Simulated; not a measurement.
# ReO6Sr2Zn, PBE: a self-consistent calculation at fixed positions

Program: an electronic-structure code (development build), plane waves with its own PAW datasets. The cell is strained, with displaced atoms. It was generated, and needn't be a real material.

## Input

Lengths are in Å, energies in eV and positions fractional. Keys for the starting density, mixing and convergence are left out.

```yaml
crystal:
  lattice:
    - [0.057456, 5.448598, 0.018493]
    - [5.386778, 0.057456, -0.013899]
    - [2.732089, 2.739758, -3.870571]
  atoms:
    - { symbol: Re, position: [0.519746, 0.502413, 0.99008] }
    - { symbol: O, position: [0.252721, 0.225248, 0.492909] }
    - { symbol: O, position: [0.735108, 0.733534, 0.537181] }
    - { symbol: O, position: [0.218555, 0.308193, 0.018236] }
    - { symbol: O, position: [0.298444, 0.802456, 0.978775] }
    - { symbol: O, position: [0.803501, 0.703802, 0.940327] }
    - { symbol: O, position: [0.687729, 0.240857, 0.999816] }
    - { symbol: Sr, position: [0.762077, 0.241542, 0.485871] }
    - { symbol: Sr, position: [0.22487, 0.727693, 0.514136] }
    - { symbol: Zn, position: [0.014667, 0.01535, 0.988206] }
kpoints:
  mp_grid: { grid: [4, 4, 5], shift: [0.5, 0.5, 0.5] }
magnetization:
  spin_polarized: false
scf:
  occupations: { method: fermi_dirac }
  lower_state_search: "off"
hamiltonian:
  pseudopotentials: { kind: paw }
  xc: pbe
basis:
  ecutwfc: 420
```

## Result

- Free energy: -24683.3986 eV per cell, -2468.3399 eV per atom (its zero depends on the PAW datasets)
- Energy extrapolated to zero smearing: -24683.3189 eV per cell
- Valence electrons: 83
- k-points at the start of the run: 40
- Spin: not polarised

Electrons near each atom are the smooth valence density's integral over a sphere (radii in Å: Re 1.40, O 0.95, Sr 1.40, Zn 1.40). The spheres may overlap, only waves up to 11 Å⁻¹ are summed, and the values aren't ionic charges.

| Atom | Electrons |
|---|---|
| Re 1 | 16.28 |
| O 2 | 5.78 |
| O 3 | 5.91 |
| O 4 | 5.85 |
| O 5 | 5.79 |
| O 6 | 5.95 |
| O 7 | 6.01 |
| Sr 8 | 8.15 |
| Sr 9 | 8.21 |
| Zn 10 | 11.96 |

Long-wave Fourier components of the smooth valence density, as its integral over the cell times exp(-iG·r), in electrons:

| h k l | d, Å | Re | Im |
|---|---|---|---|
| 1 0 0 | 4.470 | -0.77 | -0.08 |
| 1 0 1 | 4.441 | -4.92 | 0.12 |
| 0 1 1 | 4.433 | -7.72 | -1.38 |
| 0 1 0 | 4.411 | -2.66 | -0.94 |
| 0 0 1 | 3.873 | 17.3 | 4.26 |
| 1 1 1 | 3.871 | 16.9 | -3.26 |
| 1 -1 0 | 3.790 | 15.9 | -3.34 |
| 1 1 0 | 2.740 | 13.6 | -2.60 |
| 1 1 2 | 2.736 | 15.8 | 0.08 |
| 2 0 1 | 2.724 | 16.8 | -2.69 |
| 1 -1 -1 | 2.720 | 12.2 | -4.11 |
| 1 -1 1 | 2.697 | 14.6 | 0.12 |
| 0 2 1 | 2.693 | 18.1 | 3.56 |
| 2 1 1 | 2.340 | -4.67 | -0.50 |

This state isn't known to be the ground state.
